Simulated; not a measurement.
# WS2La, PBE: a self-consistent calculation at fixed positions

Program: an electronic-structure code (development build), plane waves with its own PAW datasets. The cell is a known structure type with other elements put in, then strained and with its atoms displaced. It was generated, and needn't be a real material.

## Input

Lengths are in Å, energies in eV and positions fractional. Keys for the starting density, mixing and convergence are left out.

```yaml
crystal:
  lattice:
    - [1.745084, 3.082974, -0.00519]
    - [-1.764524, 3.094198, -0.010452]
    - [0.017498, -2.077965, 7.415659]
  atoms:
    - { symbol: W, position: [0.985288, 0.004137, 0.997269] }
    - { symbol: S, position: [0.635713, 0.591544, 0.829513] }
    - { symbol: La, position: [0.816576, 0.847194, 0.492632] }
    - { symbol: S, position: [0.427634, 0.384659, 0.201015] }
kpoints:
  mp_grid: { grid: [6, 6, 3], shift: [0.0, 0.5, 0.5] }
magnetization:
  spin_polarized: false
scf:
  occupations: { method: fermi_dirac }
  lower_state_search: "off"
hamiltonian:
  pseudopotentials: { kind: paw }
  xc: pbe
basis:
  ecutwfc: 420
```

## Result

- Free energy: -18441.2892 eV per cell, -4610.3223 eV per atom (its zero depends on the PAW datasets)
- Energy extrapolated to zero smearing: -18441.2217 eV per cell
- Valence electrons: 37
- k-points at the start of the run: 54
- Spin: not polarised

Electrons near each atom are the smooth valence density's integral over a sphere (radii in Å: W 1.40, S 1.32, La 1.40). The spheres may overlap, only waves up to 11 Å⁻¹ are summed, and the values aren't ionic charges.

| Atom | Electrons |
|---|---|
| W 1 | 12.55 |
| S 2 | 5.68 |
| La 3 | 8.33 |
| S 4 | 5.58 |

Long-wave Fourier components of the smooth valence density, as its integral over the cell times exp(-iG·r), in electrons:

| h k l | d, Å | Re | Im |
|---|---|---|---|
| 0 0 1 | 7.410 | 7.43 | -0.60 |
| 0 0 2 | 3.705 | 9.69 | 1.80 |
| 1 1 -1 | 3.061 | 5.17 | -3.09 |
| 0 1 0 | 3.029 | 5.48 | 2.76 |
| 1 0 0 | 3.015 | 4.83 | 5.21 |
| 1 1 0 | 2.972 | 6.61 | 3.67 |
| 0 1 -1 | 2.954 | 6.10 | -3.17 |
| 1 0 -1 | 2.935 | 6.70 | -3.01 |
| 1 1 -2 | 2.705 | 1.25 | 2.86 |
| 0 1 1 | 2.675 | 1.00 | -2.66 |
| 1 0 1 | 2.669 | 1.68 | -1.10 |
| 1 1 1 | 2.531 | 10.9 | -2.62 |
| 0 1 -2 | 2.527 | 11.1 | 2.71 |
| 1 0 -2 | 2.511 | 10.7 | 2.76 |

This state isn't known to be the ground state.
